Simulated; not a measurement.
# Gd4Bi2, PBE0: a self-consistent calculation at fixed positions

Program: an electronic-structure code (development build), plane waves with its own PAW datasets. The cell is a known structure type with other elements put in, at an estimated volume. It was generated, and needn't be a real material.

## Input

Lengths are in Å, energies in eV and positions fractional. Keys for the starting density, mixing and convergence are left out.

```yaml
crystal:
  lattice:
    - [0.0, 4.99401577, 0.0]
    - [4.99401577, 0.0, 0.0]
    - [2.49700789, 2.49700789, -8.6886088]
  atoms:
    - { symbol: Gd, position: [0.5, 0.0, 0.0], spin: 7.0 }
    - { symbol: Gd, position: [0.0, 0.5, 0.0], spin: -7.0 }
    - { symbol: Gd, position: [0.32825, 0.32825, 0.3435], spin: 7.0 }
    - { symbol: Gd, position: [0.67175, 0.67175, 0.6565], spin: -7.0 }
    - { symbol: Bi, position: [0.13666, 0.13666, 0.72668], spin: 0.0 }
    - { symbol: Bi, position: [0.86334, 0.86334, 0.27332], spin: 0.0 }
kpoints:
  mp_grid: { grid: [2, 2, 1], shift: [0, 0, 0] }
magnetization:
  spin_polarized: true
scf:
  occupations: { method: fermi_dirac }
hamiltonian:
  pseudopotentials: { kind: paw }
  xc: pbe0
basis:
  ecutwfc: 420
```

## Result

The hybrid ran on the mesh above. Its free energy and density were then corrected to a 4×4×2 mesh, by adding the change that a PBE run showed between the two meshes.

- Free energy: -62131.5773 eV per cell, -10355.2629 eV per atom (its zero depends on the PAW datasets)
- Valence electrons: 102
- k-points at the start of the run: 4
- Spin: collinear
- Total spin moment of the cell: about -32.8 μB

Electrons near each atom are the smooth valence density's integral over a sphere (radii in Å: Gd 1.40, Bi 1.40). The spheres may overlap, only waves up to 11 Å⁻¹ are summed, and the values aren't ionic charges. The spin moments are the program's own, from other spheres that don't overlap.

| Atom | Electrons | Spin moment, μB |
|---|---|---|
| Gd 1 | 15.64 | -7.68 |
| Gd 2 | 15.64 | -7.68 |
| Gd 3 | 15.51 | -7.51 |
| Gd 4 | 15.51 | -7.51 |
| Bi 5 | 12.92 | 0.15 |
| Bi 6 | 12.92 | 0.15 |

Long-wave Fourier components of the smooth valence density, as its integral over the cell times exp(-iG·r), in electrons:

| h k l | d, Å | Re | Im |
|---|---|---|---|
| 0 0 1 | 8.689 | 10.9 | 0.00 |
| 0 1 1 | 4.800 | 1.72 | 0.00 |
| 1 0 1 | 4.800 | 1.72 | 0.00 |
| 0 1 0 | 4.800 | 1.71 | 0.00 |
| 1 0 0 | 4.800 | 1.71 | 0.00 |
| 0 0 2 | 4.344 | -4.27 | 0.00 |
| 0 1 2 | 3.782 | 7.58 | 0.00 |
| 1 0 2 | 3.782 | 7.58 | 0.00 |
| 0 1 -1 | 3.782 | 7.55 | 0.00 |
| 1 0 -1 | 3.782 | 7.55 | 0.00 |
| 1 1 1 | 3.531 | 18.5 | 0.00 |
| 1 -1 0 | 3.531 | 18.8 | 0.00 |
| 1 1 0 | 3.271 | -36.9 | 0.00 |
| 1 1 2 | 3.271 | -36.9 | 0.00 |

This state isn't known to be the ground state.
